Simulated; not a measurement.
# Bi4Mo4, HSE06: a self-consistent calculation at fixed positions

Program: an electronic-structure code (development build), plane waves with its own PAW datasets. The cell is a known structure type with other elements put in, at an estimated volume. It was generated, and needn't be a real material.

## Input

Lengths are in Å, energies in eV and positions fractional. Keys for the starting density, mixing and convergence are left out.

```yaml
crystal:
  lattice:
    - [5.300518, 0.0, 0.0]
    - [0.0, 4.321725, 0.0]
    - [0.0, 0.0, 8.035632]
  atoms:
    - { symbol: Bi, position: [0.25, 0.5, 0.18132] }
    - { symbol: Bi, position: [0.75, 0.5, 0.81868] }
    - { symbol: Mo, position: [0.25, 0.0, 0.41838] }
    - { symbol: Mo, position: [0.75, 0.0, 0.58162] }
    - { symbol: Bi, position: [0.25, 0.0, 0.75927] }
    - { symbol: Bi, position: [0.75, 0.0, 0.24073] }
    - { symbol: Mo, position: [0.0, 0.5, 0.5] }
    - { symbol: Mo, position: [0.5, 0.5, 0.5] }
kpoints:
  mp_grid: { grid: [2, 3, 1], shift: [0, 0, 0] }
magnetization:
  spin_polarized: false
scf:
  occupations: { method: fermi_dirac }
hamiltonian:
  pseudopotentials: { kind: paw }
  xc: hse06
basis:
  ecutwfc: 420
```

## Result

The hybrid ran on the mesh above. Its free energy and density were then corrected to a 4×4×3 mesh, by adding the change that a PBE run showed between the two meshes.

- Free energy: -69429.3683 eV per cell, -8678.6710 eV per atom (its zero depends on the PAW datasets)
- Valence electrons: 116
- k-points at the start of the run: 4
- Spin: not polarised

Electrons near each atom are the smooth valence density's integral over a sphere (radii in Å: Bi 1.40, Mo 1.40). The spheres may overlap, only waves up to 11 Å⁻¹ are summed, and the values aren't ionic charges.

| Atom | Electrons |
|---|---|
| Bi 1 | 12.97 |
| Bi 2 | 12.97 |
| Mo 3 | 13.02 |
| Mo 4 | 13.02 |
| Bi 5 | 12.87 |
| Bi 6 | 12.87 |
| Mo 7 | 12.99 |
| Mo 8 | 12.99 |

Long-wave Fourier components of the smooth valence density, as its integral over the cell times exp(-iG·r), in electrons:

| h k l | d, Å | Re | Im |
|---|---|---|---|
| 0 0 1 | 8.036 | -34.9 | 0.00 |
| 1 0 1 | 4.425 | -8.39 | 0.00 |
| 1 0 -1 | 4.425 | 8.39 | 0.00 |
| 0 1 0 | 4.322 | -0.02 | 0.00 |
| 0 0 2 | 4.018 | -3.26 | 0.00 |
| 0 1 1 | 3.806 | -4.68 | 0.00 |
| 0 1 -1 | 3.806 | -4.68 | 0.00 |
| 1 0 2 | 3.202 | 3.19 | 0.00 |
| 1 0 -2 | 3.202 | -3.19 | 0.00 |
| 1 1 1 | 3.092 | 23.3 | 0.00 |
| 1 1 -1 | 3.092 | -23.3 | 0.00 |
| 1 -1 1 | 3.092 | 23.3 | 0.00 |
| 1 -1 -1 | 3.092 | -23.3 | 0.00 |
| 0 1 2 | 2.943 | -12.5 | 0.00 |

This state isn't known to be the ground state.
